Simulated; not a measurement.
# Te2AgSb, a composed functional: a self-consistent calculation at fixed positions

Program: an electronic-structure code (development build), plane waves with its own PAW datasets. The cell matches entry 4111784 of the Crystallography Open Database, at 1.033 times its volume per atom.

## Input

Lengths are in Å, energies in eV and positions fractional. Keys for the starting density, mixing and convergence are left out.

```yaml
crystal:
  lattice:
    - [4.336393, 0.0, 0.0]
    - [-2.168196, 3.75543, 0.0]
    - [-2.168196, 1.25181, 7.081417]
  atoms:
    - { symbol: Te, position: [0.24998, 0.75002, 0.74994] }
    - { symbol: Te, position: [0.75002, 0.24998, 0.25006] }
    - { symbol: Ag, position: [0.5, 0.5, 0.5] }
    - { symbol: Sb, position: [0.0, 0.0, 0.0] }
kpoints:
  mp_grid: { grid: [5, 5, 3], shift: [0.0, 0.0, 0.0] }
magnetization:
  spin_polarized: false
scf:
  occupations: { method: fermi_dirac, width: 0.0536 }
  lower_state_search: "off"
hamiltonian:
  pseudopotentials: { kind: paw }
  xc:
    exchange: { pbe: { weight: 1.0, kappa: 1.19, mu: 0.1693 } }
    correlation: pbe
basis:
  ecutwfc: 420
```

## Result

- Free energy: -27874.2041 eV per cell, -6968.5510 eV per atom (its zero depends on the PAW datasets)
- Energy extrapolated to zero smearing: -27874.1970 eV per cell
- Valence electrons: 66
- k-points at the start of the run: 24
- Spin: not polarised

Electrons near each atom are the smooth valence density's integral over a sphere (radii in Å: Te 1.40, Ag 1.40, Sb 1.40). The spheres may overlap, only waves up to 11 Å⁻¹ are summed, and the values aren't ionic charges.

| Atom | Electrons |
|---|---|
| Te 1 | 14.04 |
| Te 2 | 14.04 |
| Ag 3 | 17.89 |
| Sb 4 | 12.91 |

Long-wave Fourier components of the smooth valence density, as its integral over the cell times exp(-iG·r), in electrons:

| h k l | d, Å | Re | Im |
|---|---|---|---|
| 0 0 1 | 7.081 | -4.21 | 0.00 |
| 1 0 0 | 3.698 | -4.12 | 0.00 |
| 1 -1 -1 | 3.698 | -4.11 | 0.00 |
| 0 1 0 | 3.698 | -4.12 | 0.00 |
| 0 0 2 | 3.541 | 2.62 | 0.00 |
| 1 0 -1 | 3.541 | 2.62 | 0.00 |
| 0 1 1 | 3.541 | 2.62 | 0.00 |
| 1 -1 0 | 3.541 | 2.63 | 0.00 |
| 0 1 -1 | 3.066 | 40.8 | 0.00 |
| 1 0 1 | 3.066 | 40.8 | 0.00 |
| 1 -1 -2 | 3.066 | 40.8 | 0.00 |
| 1 0 -2 | 2.814 | -3.69 | 0.00 |
| 1 -1 1 | 2.814 | -3.68 | 0.00 |
| 0 1 2 | 2.814 | -3.69 | 0.00 |

This state isn't known to be the ground state.
